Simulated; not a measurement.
# Pt3Mg3Pr3, r2SCAN: a self-consistent calculation at fixed positions

Program: an electronic-structure code (development build), plane waves with its own PAW datasets. The cell is a known structure type with other elements put in, at an estimated volume. It was generated, and needn't be a real material.

## Input

Lengths are in Å, energies in eV and positions fractional. Keys for the starting density, mixing and convergence are left out.

```yaml
crystal:
  lattice:
    - [7.57040058, 0.0, 0.0]
    - [-3.78519979, 6.55616095, 0.0]
    - [0.0, 0.0, 4.16048486]
  atoms:
    - { symbol: Pt, position: [0.3333, 0.6667, 0.5] }
    - { symbol: Pt, position: [0.6667, 0.3333, 0.5] }
    - { symbol: Mg, position: [0.2414, 0.0, 0.5] }
    - { symbol: Mg, position: [0.7586, 0.7586, 0.5] }
    - { symbol: Mg, position: [0.0, 0.2414, 0.5] }
    - { symbol: Pt, position: [0.0, 0.0, 0.0] }
    - { symbol: Pr, position: [0.58663, 0.0, 0.0] }
    - { symbol: Pr, position: [0.41337, 0.41337, 0.0] }
    - { symbol: Pr, position: [0.0, 0.58663, 0.0] }
kpoints:
  mp_grid: { grid: [3, 3, 4], shift: [0.0, 0.0, 0.0] }
magnetization:
  spin_polarized: false
scf:
  occupations: { method: fermi_dirac }
  lower_state_search: standard
hamiltonian:
  pseudopotentials: { kind: paw }
  xc: r2scan
basis:
  ecutwfc: 500
```

## Result

- Free energy: -64240.0742 eV per cell, -7137.7860 eV per atom (its zero depends on the PAW datasets)
- Energy extrapolated to zero smearing: -64239.5607 eV per cell
- Valence electrons: 123
- k-points at the start of the run: 19 (the crystal's symmetry wasn't imposed)
- Spin: not polarised

Electrons near each atom are the smooth valence density's integral over a sphere (radii in Å: Pt 1.40, Mg 1.40, Pr 1.40). The spheres may overlap, only waves up to 11 Å⁻¹ are summed, and the values aren't ionic charges.

| Atom | Electrons |
|---|---|
| Pt 1 | 17.02 |
| Pt 2 | 17.02 |
| Mg 3 | 9.04 |
| Mg 4 | 9.04 |
| Mg 5 | 9.04 |
| Pt 6 | 17.05 |
| Pr 7 | 10.38 |
| Pr 8 | 10.38 |
| Pr 9 | 10.38 |

Long-wave Fourier components of the smooth valence density, as its integral over the cell times exp(-iG·r), in electrons:

| h k l | d, Å | Re | Im |
|---|---|---|---|
| 0 1 0 | 6.556 | 2.59 | 0.00 |
| 1 0 0 | 6.556 | 2.59 | 0.00 |
| 1 -1 0 | 6.556 | 2.57 | 0.00 |
| 0 0 1 | 4.160 | -14.0 | 0.00 |
| 1 1 0 | 3.785 | 23.1 | -0.67 |
| 1 -2 0 | 3.785 | 23.1 | -0.67 |
| 2 -1 0 | 3.785 | 23.1 | 0.67 |
| 0 1 1 | 3.513 | 11.7 | 0.00 |
| 0 1 -1 | 3.513 | 11.7 | -0.01 |
| 1 0 1 | 3.513 | 11.7 | 0.00 |
| 1 0 -1 | 3.513 | 11.7 | -0.01 |
| 1 -1 1 | 3.513 | 11.7 | -0.01 |
| 1 -1 -1 | 3.513 | 11.7 | 0.01 |
| 0 2 0 | 3.278 | 4.78 | 0.01 |

This state isn't known to be the ground state.
